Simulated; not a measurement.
# PdCoO2, HSE06: a self-consistent calculation at fixed positions

Program: an electronic-structure code (development build), plane waves with its own PAW datasets. The cell is strained, with displaced atoms. It was generated, and needn't be a real material.

## Input

Lengths are in Å, energies in eV and positions fractional. Keys for the starting density, mixing and convergence are left out.

```yaml
crystal:
  lattice:
    - [1.410805, 2.442947, -0.000203]
    - [-1.412558, 2.443959, -0.000618]
    - [0.001453, -1.629962, 5.909947]
  atoms:
    - { symbol: Pd, position: [0.984896, 0.02053, 0.995611], spin: 1.0 }
    - { symbol: Co, position: [0.515836, 0.512257, 0.486713], spin: -3.0 }
    - { symbol: O, position: [0.104984, 0.109031, 0.339991] }
    - { symbol: O, position: [0.881476, 0.889324, 0.65878] }
kpoints:
  mp_grid: { grid: [5, 5, 2], shift: [0, 0, 0] }
magnetization:
  spin_polarized: true
scf:
  occupations: { method: cold, width: 0.099 }
hamiltonian:
  pseudopotentials: { kind: paw }
  xc: hse06
basis:
  ecutwfc: 420
```

## Result

The hybrid ran on the mesh above. Its free energy and density were then corrected to a 7×7×3 mesh, by adding the change that a PBE run showed between the two meshes.

- Free energy: -13232.6670 eV per cell, -3308.1667 eV per atom (its zero depends on the PAW datasets)
- Valence electrons: 47
- k-points at the start of the run: 26
- Spin: collinear
- Total spin moment of the cell: about -0.2 μB

Electrons near each atom are the smooth valence density's integral over a sphere (radii in Å: Pd 1.40, Co 1.39, O 0.95). The spheres may overlap, only waves up to 11 Å⁻¹ are summed, and the values aren't ionic charges. The spin moments are the program's own, from other spheres that don't overlap.

| Atom | Electrons | Spin moment, μB |
|---|---|---|
| Pd 1 | 17.43 | -0.30 |
| Co 2 | 18.28 | 0.00 |
| O 3 | 5.87 | -0.01 |
| O 4 | 5.79 | -0.01 |

Long-wave Fourier components of the smooth valence density, as its integral over the cell times exp(-iG·r), in electrons:

| h k l | d, Å | Re | Im |
|---|---|---|---|
| 0 0 1 | 5.910 | -5.49 | -0.86 |
| 0 0 2 | 2.955 | 20.0 | 2.64 |
| 0 1 0 | 2.422 | 4.14 | -0.34 |
| 1 0 0 | 2.421 | 4.13 | 2.22 |
| 1 1 -1 | 2.421 | 4.26 | 2.51 |
| 0 1 -1 | 2.358 | 20.6 | -3.14 |
| 1 0 -1 | 2.356 | 20.8 | -1.30 |
| 1 1 0 | 2.355 | 21.1 | -2.15 |
| 0 1 1 | 2.141 | 12.0 | -0.82 |
| 1 0 1 | 2.140 | 11.9 | 0.53 |
| 1 1 -2 | 2.140 | 11.2 | -4.40 |
| 0 1 -2 | 2.014 | -7.41 | 0.96 |
| 1 0 -2 | 2.012 | -7.26 | 2.64 |
| 1 1 1 | 2.012 | -7.67 | 0.55 |

This state isn't known to be the ground state. A hybrid can settle in a wrong state on a partly filled d or f shell, so these values are doubtful.
